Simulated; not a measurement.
# CsHgCl3, a composed functional: a self-consistent calculation at fixed positions

Program: an electronic-structure code (development build), plane waves with its own PAW datasets. The cell is strained, with displaced atoms. It was generated, and needn't be a real material.

## Input

Lengths are in Å, energies in eV and positions fractional. Keys for the starting density, mixing and convergence are left out.

```yaml
crystal:
  lattice:
    - [5.379932, 0.06781, 0.013058]
    - [0.06781, 5.420016, 0.00582]
    - [0.013058, 0.00582, 5.314606]
  atoms:
    - { symbol: Cs, position: [0.01554, 0.96656, 0.945271] }
    - { symbol: Hg, position: [0.508615, 0.518319, 0.521823] }
    - { symbol: Cl, position: [0.009624, 0.492238, 0.5051] }
    - { symbol: Cl, position: [0.508521, 0.983678, 0.476183] }
    - { symbol: Cl, position: [0.511873, 0.527832, 0.983931] }
kpoints:
  mp_grid: { grid: [2, 2, 2], shift: [0, 0, 0] }
magnetization:
  spin_polarized: false
scf:
  occupations: { method: gaussian, width: 0.1584 }
hamiltonian:
  pseudopotentials: { kind: paw }
  xc:
    exchange: pbe
    correlation: pbe
    exx: { coeff: 0.451, omega: 0.221 }
basis:
  ecutwfc: 420
```

## Result

The hybrid ran on the mesh above. Its free energy and density were then corrected to a 4×4×4 mesh, by adding the change that a PBE run showed between the two meshes.

- Free energy: -22747.3432 eV per cell, -4549.4686 eV per atom (its zero depends on the PAW datasets)
- Valence electrons: 50
- k-points at the start of the run: 8
- Spin: not polarised

Electrons near each atom are the smooth valence density's integral over a sphere (radii in Å: Cs 1.40, Hg 1.40, Cl 1.28). The spheres may overlap, only waves up to 11 Å⁻¹ are summed, and the values aren't ionic charges.

| Atom | Electrons |
|---|---|
| Cs 1 | 6.69 |
| Hg 2 | 18.34 |
| Cl 3 | 6.25 |
| Cl 4 | 6.25 |
| Cl 5 | 6.29 |

Long-wave Fourier components of the smooth valence density, as its integral over the cell times exp(-iG·r), in electrons:

| h k l | d, Å | Re | Im |
|---|---|---|---|
| 0 1 0 | 5.419 | -16.4 | 4.56 |
| 1 0 0 | 5.379 | -16.4 | 0.70 |
| 0 0 1 | 5.315 | -16.6 | 4.27 |
| 1 1 0 | 3.866 | 14.0 | -3.33 |
| 0 1 1 | 3.798 | 13.3 | -2.13 |
| 0 1 -1 | 3.790 | 14.4 | 1.61 |
| 1 0 1 | 3.790 | 13.8 | -0.98 |
| 1 0 -1 | 3.771 | 13.7 | -0.61 |
| 1 -1 0 | 3.770 | 14.0 | 1.28 |
| 1 1 1 | 3.134 | 1.82 | 5.40 |
| 1 1 -1 | 3.119 | 1.27 | -1.92 |
| 1 -1 1 | 3.078 | 1.36 | 1.28 |
| 1 -1 -1 | 3.072 | 0.84 | -5.84 |
| 0 2 0 | 2.709 | 22.0 | -1.78 |

This state isn't known to be the ground state.
